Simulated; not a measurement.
# Te6Ta4, a composed functional: a self-consistent calculation at fixed positions

Program: an electronic-structure code (development build), plane waves with its own PAW datasets. The cell is strained, with displaced atoms. It was generated, and needn't be a real material.

## Input

Lengths are in Å, energies in eV and positions fractional. Keys for the starting density, mixing and convergence are left out.

```yaml
crystal:
  lattice:
    - [-0.011287, 3.517309, 0.022723]
    - [0.37618, -1.712914, 7.159369]
    - [10.232093, -1.791711, -0.011866]
  atoms:
    - { symbol: Te, position: [0.07829, 0.238215, 0.972675] }
    - { symbol: Te, position: [0.936542, 0.754376, 0.041543] }
    - { symbol: Ta, position: [0.241144, 0.097304, 0.405685] }
    - { symbol: Ta, position: [0.70523, 0.922581, 0.609748] }
    - { symbol: Ta, position: [0.422097, 0.983908, 0.864969] }
    - { symbol: Ta, position: [0.558429, 0.005089, 0.162047] }
    - { symbol: Te, position: [0.206537, 0.627123, 0.720431] }
    - { symbol: Te, position: [0.794813, 0.328654, 0.282696] }
    - { symbol: Te, position: [0.41842, 0.226553, 0.632835] }
    - { symbol: Te, position: [0.611699, 0.784406, 0.351171] }
kpoints:
  mp_grid: { grid: [5, 3, 2], shift: [0.0, 0.5, 0.0] }
magnetization:
  spin_polarized: false
scf:
  occupations: { method: fermi_dirac }
  lower_state_search: "off"
hamiltonian:
  pseudopotentials: { kind: paw }
  xc: { exchange: { rpbe: 0.5, rpw86: 0.5 }, correlation: vwn5 }
basis:
  ecutwfc: 420
```

## Result

- Free energy: -82661.6809 eV per cell, -8266.1681 eV per atom (its zero depends on the PAW datasets)
- Energy extrapolated to zero smearing: -82661.6118 eV per cell
- Valence electrons: 148
- k-points at the start of the run: 16
- Spin: not polarised

Electrons near each atom are the smooth valence density's integral over a sphere (radii in Å: Te 1.40, Ta 1.40). The spheres may overlap, only waves up to 11 Å⁻¹ are summed, and the values aren't ionic charges.

| Atom | Electrons |
|---|---|
| Te 1 | 14.27 |
| Te 2 | 14.29 |
| Ta 3 | 11.41 |
| Ta 4 | 11.18 |
| Ta 5 | 11.12 |
| Ta 6 | 11.39 |
| Te 7 | 14.18 |
| Te 8 | 14.39 |
| Te 9 | 14.40 |
| Te 10 | 14.42 |

Long-wave Fourier components of the smooth valence density, as its integral over the cell times exp(-iG·r), in electrons:

| h k l | d, Å | Re | Im |
|---|---|---|---|
| 0 0 1 | 10.213 | -0.52 | -2.52 |
| 0 1 0 | 7.170 | 31.8 | -2.93 |
| 0 1 1 | 6.016 | -3.17 | -0.49 |
| 0 1 -1 | 5.731 | 1.92 | 7.11 |
| 0 0 2 | 5.106 | -5.68 | -1.66 |
| 0 1 2 | 4.265 | 14.4 | -1.17 |
| 0 1 -2 | 4.061 | 9.85 | -3.98 |
| 0 2 0 | 3.585 | -24.9 | -1.29 |
| 0 2 1 | 3.439 | 12.4 | 7.45 |
| 0 0 3 | 3.404 | 37.6 | 3.01 |
| 1 0 0 | 3.382 | -7.72 | -0.38 |
| 1 0 -1 | 3.376 | -5.51 | -0.07 |
| 1 -1 -1 | 3.370 | -4.96 | -0.14 |
| 1 -1 0 | 3.349 | -8.62 | 2.65 |

This state isn't known to be the ground state.
